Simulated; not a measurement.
# Zn4Ni2, PBE: a self-consistent calculation at fixed positions

Program: an electronic-structure code (development build), plane waves with its own PAW datasets. The cell is a known structure type with other elements put in, then strained and with its atoms displaced. It was generated, and needn't be a real material.

## Input

Lengths are in Å, energies in eV and positions fractional. Keys for the starting density, mixing and convergence are left out.

```yaml
crystal:
  lattice:
    - [3.492454, -0.022623, 0.0086]
    - [-0.022623, 3.533201, 0.006168]
    - [0.015959, 0.011446, 6.533159]
  atoms:
    - { symbol: Zn, position: [0.804862, 0.202338, 0.981052] }
    - { symbol: Zn, position: [0.169061, 0.736951, 0.004842] }
    - { symbol: Zn, position: [0.299338, 0.248419, 0.356568] }
    - { symbol: Zn, position: [0.745453, 0.741479, 0.649508] }
    - { symbol: Ni, position: [0.241986, 0.322056, 0.709128], spin: 2, spin_axis: [-0.19856, 0.14, -0.97004] }
    - { symbol: Ni, position: [0.742757, 0.7122, 0.251057], spin: 2, spin_axis: [0.84155, 0.32246, -0.43337] }
kpoints:
  mp_grid: { grid: [5, 5, 3], shift: [0.5, 0.5, 0.0] }
magnetization:
  noncollinear: true
  spin_orbit: false
scf:
  occupations: { method: fermi_dirac }
hamiltonian:
  pseudopotentials: { kind: paw }
  xc: pbe
basis:
  ecutwfc: 420
```

## Result

- Free energy: -24954.3751 eV per cell, -4159.0625 eV per atom (its zero depends on the PAW datasets)
- Energy extrapolated to zero smearing: -24954.3376 eV per cell
- Valence electrons: 84
- k-points at the start of the run: 38
- Spin: spinor wavefunctions, with every site's spin moment under 0.01 μB

Electrons near each atom are the smooth valence density's integral over a sphere (radii in Å: Zn 1.40, Ni 1.38). The spheres may overlap, only waves up to 11 Å⁻¹ are summed, and the values aren't ionic charges.

| Atom | Electrons |
|---|---|
| Zn 1 | 11.83 |
| Zn 2 | 11.93 |
| Zn 3 | 11.33 |
| Zn 4 | 11.39 |
| Ni 5 | 17.81 |
| Ni 6 | 17.82 |

Long-wave Fourier components of the smooth valence density, as its integral over the cell times exp(-iG·r), in electrons:

| h k l | d, Å | Re | Im |
|---|---|---|---|
| 0 0 1 | 6.533 | 4.19 | 0.67 |
| 0 1 0 | 3.533 | -8.33 | 1.43 |
| 1 0 0 | 3.492 | 4.58 | 1.05 |
| 0 0 2 | 3.267 | -13.8 | -5.10 |
| 0 1 1 | 3.112 | 16.8 | 1.03 |
| 0 1 -1 | 3.103 | -9.50 | 6.52 |
| 1 0 1 | 3.086 | 21.4 | 7.36 |
| 1 0 -1 | 3.074 | -4.02 | 0.59 |
| 1 -1 0 | 2.500 | 24.6 | 2.45 |
| 1 1 0 | 2.468 | -23.8 | 6.80 |
| 0 1 2 | 2.403 | 19.8 | 1.21 |
| 0 1 -2 | 2.394 | -1.77 | -5.84 |
| 1 0 2 | 2.392 | 12.3 | -3.75 |
| 1 0 -2 | 2.380 | 0.81 | 0.06 |

This state isn't known to be the ground state.
